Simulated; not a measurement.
# O3TiLa, LDA with spin-orbit coupling: a self-consistent calculation at fixed positions

Program: an electronic-structure code (development build), plane waves with its own PAW datasets. The cell matches entry 4124868 of the Crystallography Open Database, at 0.981 times its volume per atom.

## Input

Lengths are in Å, energies in eV and positions fractional. Keys for the starting density, mixing and convergence are left out.

```yaml
crystal:
  lattice:
    - [3.894555, 0.0, 0.0]
    - [0.0, 3.894555, 0.0]
    - [0.0, 0.0, 3.894555]
  atoms:
    - { symbol: O, position: [0.5, 0.5, 0.0] }
    - { symbol: O, position: [0.0, 0.5, 0.5] }
    - { symbol: O, position: [0.5, 0.0, 0.5] }
    - { symbol: Ti, position: [0.5, 0.5, 0.5], spin: 1, spin_axis: [0.0, 0.0, 1.0] }
    - { symbol: La, position: [0.0, 0.0, 0.0] }
kpoints:
  mp_grid: { grid: [5, 5, 5], shift: [0.5, 0.5, 0.5] }
magnetization:
  noncollinear: true
  spin_orbit: true
scf:
  occupations: { method: fermi_dirac }
hamiltonian:
  pseudopotentials: { kind: paw_fr }
  xc: lda
basis:
  ecutwfc: 420
```

## Result

- Free energy: -10206.6899 eV per cell, -2041.3380 eV per atom (its zero depends on the PAW datasets)
- Energy extrapolated to zero smearing: -10206.6727 eV per cell
- Valence electrons: 41
- k-points at the start of the run: 18
- Spin: spinor wavefunctions, with every site's spin moment under 0.01 μB

Electrons near each atom are the smooth valence density's integral over a sphere (radii in Å: O 0.95, Ti 1.40, La 1.40). The spheres may overlap, only waves up to 11 Å⁻¹ are summed, and the values aren't ionic charges.

| Atom | Electrons |
|---|---|
| O 1 | 5.73 |
| O 2 | 5.73 |
| O 3 | 5.73 |
| Ti 4 | 12.37 |
| La 5 | 8.16 |

Long-wave Fourier components of the smooth valence density, as its integral over the cell times exp(-iG·r), in electrons:

| h k l | d, Å | Re | Im |
|---|---|---|---|
| 0 0 1 | 3.895 | -8.00 | 0.00 |
| 0 1 0 | 3.895 | -8.00 | 0.00 |
| 1 0 0 | 3.895 | -8.00 | 0.00 |
| 0 1 1 | 2.754 | 6.00 | 0.00 |
| 0 1 -1 | 2.754 | 6.00 | 0.00 |
| 1 0 1 | 2.754 | 6.00 | 0.00 |
| 1 0 -1 | 2.754 | 6.00 | 0.00 |
| 1 1 0 | 2.754 | 6.00 | 0.00 |
| 1 -1 0 | 2.754 | 6.00 | 0.00 |
| 1 1 1 | 2.248 | 7.12 | 0.00 |
| 1 1 -1 | 2.248 | 7.12 | 0.00 |
| 1 -1 1 | 2.248 | 7.12 | 0.00 |
| 1 -1 -1 | 2.248 | 7.12 | 0.00 |
| 0 0 2 | 1.947 | 14.6 | 0.00 |

This state isn't known to be the ground state.
